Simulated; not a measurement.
# Pb2V6, PBE: a self-consistent calculation at fixed positions

Program: an electronic-structure code (development build), plane waves with its own PAW datasets. The cell matches entry 1523836 of the Crystallography Open Database, at 0.971 times its volume per atom.

## Input

Lengths are in Å, energies in eV and positions fractional. Keys for the starting density, mixing and convergence are left out.

```yaml
crystal:
  lattice:
    - [4.888042, 0.0, 0.0]
    - [0.0, 4.888042, 0.0]
    - [0.0, 0.0, 4.888042]
  atoms:
    - { symbol: Pb, position: [0.0, 0.0, 0.0] }
    - { symbol: Pb, position: [0.5, 0.5, 0.5] }
    - { symbol: V, position: [0.25, 0.0, 0.5] }
    - { symbol: V, position: [0.5, 0.75, 0.0] }
    - { symbol: V, position: [0.75, 0.0, 0.5] }
    - { symbol: V, position: [0.5, 0.25, 0.0] }
    - { symbol: V, position: [0.0, 0.5, 0.75] }
    - { symbol: V, position: [0.0, 0.5, 0.25] }
kpoints:
  mp_grid: { grid: [4, 4, 4], shift: [0.5, 0.5, 0.5] }
magnetization:
  spin_polarized: false
scf:
  occupations: { method: fermi_dirac }
  lower_state_search: "off"
hamiltonian:
  pseudopotentials: { kind: paw }
  xc: pbe
basis:
  ecutwfc: 420
```

## Result

- Free energy: -41285.0621 eV per cell, -5160.6328 eV per atom (its zero depends on the PAW datasets)
- Energy extrapolated to zero smearing: -41284.8944 eV per cell
- Valence electrons: 106
- k-points at the start of the run: 4
- Spin: not polarised

Electrons near each atom are the smooth valence density's integral over a sphere (radii in Å: Pb 1.40, V 1.40). The spheres may overlap, only waves up to 11 Å⁻¹ are summed, and the values aren't ionic charges.

| Atom | Electrons |
|---|---|
| Pb 1 | 12.65 |
| Pb 2 | 12.65 |
| V 3 | 12.49 |
| V 4 | 12.49 |
| V 5 | 12.49 |
| V 6 | 12.49 |
| V 7 | 12.49 |
| V 8 | 12.49 |

Long-wave Fourier components of the smooth valence density, as its integral over the cell times exp(-iG·r), in electrons:

| h k l | d, Å | Re | Im |
|---|---|---|---|
| 0 1 1 | 3.456 | -1.32 | 0.00 |
| 0 1 -1 | 3.456 | -1.32 | 0.00 |
| 1 0 1 | 3.456 | -1.32 | 0.00 |
| 1 0 -1 | 3.456 | -1.32 | 0.00 |
| 1 1 0 | 3.456 | -1.32 | 0.00 |
| 1 -1 0 | 3.456 | -1.32 | 0.00 |
| 0 0 2 | 2.444 | 25.9 | 0.00 |
| 0 2 0 | 2.444 | 25.9 | 0.00 |
| 2 0 0 | 2.444 | 25.9 | 0.00 |
| 0 1 2 | 2.186 | 25.0 | 0.00 |
| 0 1 -2 | 2.186 | 25.0 | 0.00 |
| 0 2 1 | 2.186 | -25.0 | 0.00 |
| 0 2 -1 | 2.186 | -25.0 | 0.00 |
| 1 0 2 | 2.186 | -25.0 | 0.00 |

This state isn't known to be the ground state.
